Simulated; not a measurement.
# Se2K3NaO8, r2SCAN: a self-consistent calculation at fixed positions

Program: an electronic-structure code (development build), plane waves with its own PAW datasets. The cell is strained, with displaced atoms. It was generated, and needn't be a real material.

## Input

Lengths are in Å, energies in eV and positions fractional. Keys for the starting density, mixing and convergence are left out.

```yaml
crystal:
  lattice:
    - [5.766848, -0.033947, -0.076359]
    - [-2.912822, 4.927258, 0.071406]
    - [-0.09764, 0.049059, 7.42674]
  atoms:
    - { symbol: Se, position: [0.31399, 0.655939, 0.266821] }
    - { symbol: Se, position: [0.663892, 0.340252, 0.71769] }
    - { symbol: K, position: [0.340961, 0.665541, 0.814217] }
    - { symbol: K, position: [0.664637, 0.33321, 0.16382] }
    - { symbol: K, position: [0.020774, 0.002464, 0.499439] }
    - { symbol: Na, position: [0.993764, 0.994183, 0.99715] }
    - { symbol: O, position: [0.335409, 0.669386, 0.498482] }
    - { symbol: O, position: [0.669181, 0.335604, 0.503999] }
    - { symbol: O, position: [0.208282, 0.384112, 0.204006] }
    - { symbol: O, position: [0.629196, 0.808037, 0.207029] }
    - { symbol: O, position: [0.172083, 0.831379, 0.193184] }
    - { symbol: O, position: [0.349218, 0.16718, 0.810023] }
    - { symbol: O, position: [0.819333, 0.63538, 0.795765] }
    - { symbol: O, position: [0.817718, 0.18553, 0.79952] }
kpoints:
  mp_grid: { grid: [4, 4, 3], shift: [0.5, 0.0, 0.5] }
magnetization:
  spin_polarized: false
scf:
  occupations: { method: cold, width: 0.0276 }
  lower_state_search: "off"
hamiltonian:
  pseudopotentials: { kind: paw }
  xc: r2scan
basis:
  ecutwfc: 500
```

## Result

- Free energy: -21619.5148 eV per cell, -1544.2511 eV per atom (its zero depends on the PAW datasets)
- Energy extrapolated to zero smearing: -21619.5148 eV per cell
- Valence electrons: 116
- k-points at the start of the run: 24
- Spin: not polarised

Electrons near each atom are the smooth valence density's integral over a sphere (radii in Å: Se 1.40, K 1.40, Na 1.40, O 0.95). The spheres may overlap, only waves up to 11 Å⁻¹ are summed, and the values aren't ionic charges.

| Atom | Electrons |
|---|---|
| Se 1 | 19.15 |
| Se 2 | 18.70 |
| K 3 | 7.89 |
| K 4 | 7.86 |
| K 5 | 7.83 |
| Na 6 | 8.43 |
| O 7 | 5.73 |
| O 8 | 5.87 |
| O 9 | 6.21 |
| O 10 | 5.86 |
| O 11 | 5.81 |
| O 12 | 5.76 |
| O 13 | 5.94 |
| O 14 | 5.85 |

Long-wave Fourier components of the smooth valence density, as its integral over the cell times exp(-iG·r), in electrons:

| h k l | d, Å | Re | Im |
|---|---|---|---|
| 0 0 1 | 7.424 | 2.26 | 0.44 |
| 1 -1 0 | 4.997 | -7.84 | -2.09 |
| 1 0 0 | 4.947 | -8.53 | -1.84 |
| 0 1 0 | 4.910 | -10.2 | 0.71 |
| 1 -1 -1 | 4.203 | -15.6 | 0.09 |
| 1 0 -1 | 4.147 | 28.4 | 0.55 |
| 0 1 1 | 4.120 | 27.9 | 1.23 |
| 1 -1 1 | 4.090 | 27.5 | 0.58 |
| 1 0 1 | 4.087 | -17.2 | -0.39 |
| 0 1 -1 | 4.071 | -15.1 | -0.32 |
| 0 0 2 | 3.712 | -30.3 | -2.46 |
| 1 -1 -2 | 3.023 | 25.9 | -3.39 |
| 1 0 -2 | 2.992 | 10.7 | -0.28 |
| 0 1 2 | 2.980 | 13.9 | 0.43 |

This state isn't known to be the ground state.
